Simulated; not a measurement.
# Rb2F6Ge, r2SCAN0: a self-consistent calculation at fixed positions

Program: an electronic-structure code (development build), plane waves with its own PAW datasets. The cell matches entry 4124692 of the Crystallography Open Database, at 1.011 times its volume per atom.

## Input

Lengths are in Å, energies in eV and positions fractional. Keys for the starting density, mixing and convergence are left out.

```yaml
crystal:
  lattice:
    - [5.841513, 0.0, 0.0]
    - [-2.920757, 5.058901, 0.0]
    - [0.0, 0.0, 4.807706]
  atoms:
    - { symbol: Rb, position: [0.3333, 0.6667, 0.695] }
    - { symbol: Rb, position: [0.6667, 0.3333, 0.305] }
    - { symbol: F, position: [0.144, 0.856, 0.213] }
    - { symbol: F, position: [0.144, 0.288, 0.213] }
    - { symbol: F, position: [0.712, 0.856, 0.213] }
    - { symbol: F, position: [0.856, 0.144, 0.787] }
    - { symbol: F, position: [0.288, 0.144, 0.787] }
    - { symbol: F, position: [0.856, 0.712, 0.787] }
    - { symbol: Ge, position: [0.0, 0.0, 0.0] }
kpoints:
  mp_grid: { grid: [2, 2, 2], shift: [0, 0, 0] }
magnetization:
  spin_polarized: false
scf:
  occupations: { method: cold, width: 0.032 }
hamiltonian:
  pseudopotentials: { kind: paw }
  xc: r2scan0
basis:
  ecutwfc: 500
```

## Result

The hybrid ran on the mesh above. Its free energy and density were then corrected to a 4×4×4 mesh, by adding the change that an r2SCAN run showed between the two meshes.

- Free energy: -15723.0559 eV per cell, -1747.0062 eV per atom (its zero depends on the PAW datasets)
- Valence electrons: 74
- k-points at the start of the run: 6
- Spin: not polarised

Electrons near each atom are the smooth valence density's integral over a sphere (radii in Å: Rb 1.40, F 0.96, Ge 1.40). The spheres may overlap, only waves up to 11 Å⁻¹ are summed, and the values aren't ionic charges.

| Atom | Electrons |
|---|---|
| Rb 1 | 7.47 |
| Rb 2 | 7.47 |
| F 3 | 6.82 |
| F 4 | 6.82 |
| F 5 | 6.82 |
| F 6 | 6.82 |
| F 7 | 6.82 |
| F 8 | 6.82 |
| Ge 9 | 15.63 |

Long-wave Fourier components of the smooth valence density, as its integral over the cell times exp(-iG·r), in electrons:

| h k l | d, Å | Re | Im |
|---|---|---|---|
| 1 0 0 | 5.059 | 18.1 | 0.00 |
| 0 1 0 | 5.059 | 18.1 | 0.00 |
| 1 -1 0 | 5.059 | 18.1 | 0.00 |
| 0 0 1 | 4.808 | 16.0 | 0.00 |
| 1 0 1 | 3.485 | 15.6 | 0.00 |
| 1 0 -1 | 3.485 | 13.3 | 0.00 |
| 0 1 1 | 3.485 | 13.3 | 0.00 |
| 0 1 -1 | 3.485 | 15.6 | 0.00 |
| 1 -1 1 | 3.485 | 13.3 | 0.00 |
| 1 -1 -1 | 3.485 | 15.6 | 0.00 |
| 1 1 0 | 2.921 | 8.34 | 0.00 |
| 2 -1 0 | 2.921 | 8.34 | 0.00 |
| 1 -2 0 | 2.921 | 8.34 | 0.00 |
| 2 0 0 | 2.530 | -8.24 | 0.00 |

This state isn't known to be the ground state.
